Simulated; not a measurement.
# Cs4C4N4S4, r2SCAN: a self-consistent calculation at fixed positions

Program: an electronic-structure code (development build), plane waves with its own PAW datasets. The cell matches entry 1528715 of the Crystallography Open Database, at 0.983 times its volume per atom.

## Input

Lengths are in Å, energies in eV and positions fractional. Keys for the starting density, mixing and convergence are left out.

```yaml
crystal:
  lattice:
    - [7.931228, 0.0, 0.0]
    - [0.0, 6.294877, 0.0]
    - [0.0, 0.0, 8.283152]
  atoms:
    - { symbol: Cs, position: [0.174, 0.25, 0.106] }
    - { symbol: Cs, position: [0.326, 0.75, 0.606] }
    - { symbol: Cs, position: [0.674, 0.25, 0.394] }
    - { symbol: Cs, position: [0.826, 0.75, 0.894] }
    - { symbol: C, position: [0.172, 0.25, 0.559] }
    - { symbol: C, position: [0.328, 0.75, 0.059] }
    - { symbol: C, position: [0.672, 0.25, 0.941] }
    - { symbol: C, position: [0.828, 0.75, 0.441] }
    - { symbol: "N", position: [0.28, 0.25, 0.472] }
    - { symbol: "N", position: [0.22, 0.75, 0.972] }
    - { symbol: "N", position: [0.78, 0.25, 0.028] }
    - { symbol: "N", position: [0.72, 0.75, 0.528] }
    - { symbol: S, position: [0.0194, 0.25, 0.689] }
    - { symbol: S, position: [0.4806, 0.75, 0.189] }
    - { symbol: S, position: [0.5194, 0.25, 0.811] }
    - { symbol: S, position: [0.9806, 0.75, 0.311] }
kpoints:
  mp_grid: { grid: [3, 3, 2], shift: [0.5, 0.5, 0.0] }
magnetization:
  spin_polarized: false
scf:
  occupations: { method: fermi_dirac, width: 0.0156 }
  lower_state_search: "off"
hamiltonian:
  pseudopotentials: { kind: paw }
  xc: r2scan
basis:
  ecutwfc: 500
```

## Result

- Free energy: -28921.0286 eV per cell, -1807.5643 eV per atom (its zero depends on the PAW datasets)
- Energy extrapolated to zero smearing: -28921.0286 eV per cell
- Valence electrons: 96
- k-points at the start of the run: 8
- Spin: not polarised

Electrons near each atom are the smooth valence density's integral over a sphere (radii in Å: Cs 1.40, C 1.06, N 1.02, S 1.32). The spheres may overlap, only waves up to 11 Å⁻¹ are summed, and the values aren't ionic charges.

| Atom | Electrons |
|---|---|
| Cs 1 | 6.69 |
| Cs 2 | 6.69 |
| Cs 3 | 6.69 |
| Cs 4 | 6.69 |
| C 5 | 5.11 |
| C 6 | 5.11 |
| C 7 | 5.11 |
| C 8 | 5.11 |
| N 9 | 5.47 |
| N 10 | 5.47 |
| N 11 | 5.47 |
| N 12 | 5.47 |
| S 13 | 5.70 |
| S 14 | 5.70 |
| S 15 | 5.70 |
| S 16 | 5.70 |

Long-wave Fourier components of the smooth valence density, as its integral over the cell times exp(-iG·r), in electrons:

| h k l | d, Å | Re | Im |
|---|---|---|---|
| 1 0 1 | 5.729 | -0.44 | 0.00 |
| 1 0 -1 | 5.729 | -0.44 | 0.00 |
| 0 1 1 | 5.012 | 3.89 | 0.00 |
| 0 1 -1 | 5.012 | -3.89 | 0.00 |
| 1 1 1 | 4.237 | 12.6 | 0.00 |
| 1 1 -1 | 4.237 | 12.6 | 0.00 |
| 1 -1 1 | 4.237 | -12.6 | 0.00 |
| 1 -1 -1 | 4.237 | -12.6 | 0.00 |
| 0 0 2 | 4.142 | 17.4 | 0.00 |
| 2 0 0 | 3.966 | -17.4 | 0.00 |
| 1 0 2 | 3.671 | -16.1 | 0.00 |
| 1 0 -2 | 3.671 | 16.1 | 0.00 |
| 2 0 1 | 3.577 | -0.71 | 0.00 |
| 2 0 -1 | 3.577 | 0.71 | 0.00 |

This state isn't known to be the ground state.
